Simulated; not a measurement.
# Ti2Ge2La2, LDA: a self-consistent calculation at fixed positions

Program: an electronic-structure code (development build), plane waves with its own PAW datasets. The cell is a known structure type with other elements put in, at an estimated volume. It was generated, and needn't be a real material.

## Input

Lengths are in Å, energies in eV and positions fractional. Keys for the starting density, mixing and convergence are left out.

```yaml
crystal:
  lattice:
    - [3.815615, 0.0, 0.0]
    - [0.0, 3.815615, 0.0]
    - [0.0, 0.0, 8.465322]
  atoms:
    - { symbol: Ti, position: [0.25, 0.25, 0.24875] }
    - { symbol: Ti, position: [0.75, 0.75, 0.75125] }
    - { symbol: Ge, position: [0.75, 0.25, 0.0] }
    - { symbol: Ge, position: [0.25, 0.75, 0.0] }
    - { symbol: La, position: [0.25, 0.25, 0.61556] }
    - { symbol: La, position: [0.75, 0.75, 0.38444] }
kpoints:
  mp_grid: { grid: [5, 5, 2], shift: [0.0, 0.0, 0.5] }
magnetization:
  spin_polarized: false
scf:
  occupations: { method: fermi_dirac }
  lower_state_search: "off"
hamiltonian:
  pseudopotentials: { kind: paw }
  xc: lda
basis:
  ecutwfc: 420
```

## Result

- Free energy: -25483.5030 eV per cell, -4247.2505 eV per atom (its zero depends on the PAW datasets)
- Energy extrapolated to zero smearing: -25483.3913 eV per cell
- Valence electrons: 74
- k-points at the start of the run: 6
- Spin: not polarised

Electrons near each atom are the smooth valence density's integral over a sphere (radii in Å: Ti 1.40, Ge 1.40, La 1.40). The spheres may overlap, only waves up to 11 Å⁻¹ are summed, and the values aren't ionic charges.

| Atom | Electrons |
|---|---|
| Ti 1 | 10.98 |
| Ti 2 | 10.98 |
| Ge 3 | 13.05 |
| Ge 4 | 13.05 |
| La 5 | 8.58 |
| La 6 | 8.58 |

Long-wave Fourier components of the smooth valence density, as its integral over the cell times exp(-iG·r), in electrons:

| h k l | d, Å | Re | Im |
|---|---|---|---|
| 0 0 1 | 8.465 | 12.3 | 0.00 |
| 0 0 2 | 4.233 | 6.08 | 0.00 |
| 0 1 1 | 3.479 | -9.59 | 0.00 |
| 0 1 -1 | 3.479 | 9.59 | 0.00 |
| 1 0 1 | 3.479 | -9.59 | 0.00 |
| 1 0 -1 | 3.479 | 9.59 | 0.00 |
| 0 1 2 | 2.834 | -7.37 | 0.00 |
| 0 1 -2 | 2.834 | 7.37 | 0.00 |
| 1 0 2 | 2.834 | -7.37 | 0.00 |
| 1 0 -2 | 2.834 | 7.37 | 0.00 |
| 0 0 3 | 2.822 | 22.4 | 0.00 |
| 1 1 0 | 2.698 | -1.67 | 0.00 |
| 1 -1 0 | 2.698 | 1.67 | 0.00 |
| 1 1 1 | 2.571 | 21.9 | 0.00 |

This state isn't known to be the ground state.
